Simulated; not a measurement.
# Re2Ba2Sb2, a composed functional +U: a self-consistent calculation at fixed positions

Program: an electronic-structure code (development build), plane waves with its own PAW datasets. The cell is a known structure type with other elements put in, then strained and with its atoms displaced. It was generated, and needn't be a real material.

## Input

Lengths are in Å, energies in eV and positions fractional. Keys for the starting density, mixing and convergence are left out.

```yaml
crystal:
  lattice:
    - [2.347876, 4.041389, -0.019098]
    - [-2.353239, 4.044485, -0.001519]
    - [-0.029728, -0.020129, 7.962951]
  atoms:
    - { symbol: Re, position: [0.373178, 0.277096, 0.211277] }
    - { symbol: Re, position: [0.724048, 0.577668, 0.732672] }
    - { symbol: Ba, position: [0.035225, 0.958864, 0.033518] }
    - { symbol: Ba, position: [0.939746, 0.057087, 0.47874] }
    - { symbol: Sb, position: [0.334086, 0.32746, 0.731006] }
    - { symbol: Sb, position: [0.646425, 0.640022, 0.268964] }
kpoints:
  mp_grid: { grid: [5, 5, 3], shift: [0.5, 0.5, 0.0] }
magnetization:
  spin_polarized: false
scf:
  occupations: { method: gaussian, width: 0.0922 }
  lower_state_search: "off"
hamiltonian:
  pseudopotentials: { kind: paw }
  xc: { exchange: r2scan, correlation: pbe }
  hubbard:
    projectors: all-electron-ortho-atomic
    sites: [{ species: Re, l: d, u: 3.65, j: 0.51 }]
basis:
  ecutwfc: 500
```

## Result

- Free energy: -46670.8552 eV per cell, -7778.4759 eV per atom (its zero depends on the PAW datasets)
- Energy extrapolated to zero smearing: -46670.8490 eV per cell
- Valence electrons: 80
- k-points at the start of the run: 38
- Spin: not polarised

Electrons near each atom are the smooth valence density's integral over a sphere (radii in Å: Re 1.40, Ba 1.40, Sb 1.40). The spheres may overlap, only waves up to 11 Å⁻¹ are summed, and the values aren't ionic charges.

| Atom | Electrons |
|---|---|
| Re 1 | 13.71 |
| Re 2 | 13.65 |
| Ba 3 | 7.53 |
| Ba 4 | 7.61 |
| Sb 5 | 13.37 |
| Sb 6 | 13.46 |

Eigenvalues of the Hubbard occupation matrices (for one spin):

- Re 1 5d: 0.27 0.45 0.82 0.87 0.91
- Re 2 5d: 0.25 0.64 0.68 0.76 0.92

Long-wave Fourier components of the smooth valence density, as its integral over the cell times exp(-iG·r), in electrons:

| h k l | d, Å | Re | Im |
|---|---|---|---|
| 0 0 1 | 7.963 | -1.62 | -2.54 |
| 0 1 0 | 4.066 | -13.3 | -7.31 |
| 1 0 0 | 4.062 | -11.3 | 3.00 |
| 1 1 0 | 4.043 | -7.35 | -2.53 |
| 0 0 2 | 3.981 | -30.9 | -7.83 |
| 1 0 -1 | 3.631 | -0.34 | -10.1 |
| 0 1 1 | 3.627 | 4.70 | -6.79 |
| 0 1 -1 | 3.616 | -0.80 | 6.88 |
| 1 1 -1 | 3.612 | 1.20 | 5.26 |
| 1 0 1 | 3.605 | 0.27 | -0.65 |
| 1 1 1 | 3.598 | -1.67 | 1.02 |
| 1 0 -2 | 2.856 | 25.7 | -3.69 |
| 0 1 2 | 2.850 | 17.1 | 5.23 |
| 1 1 -2 | 2.844 | 13.4 | -0.08 |

This state isn't known to be the ground state.
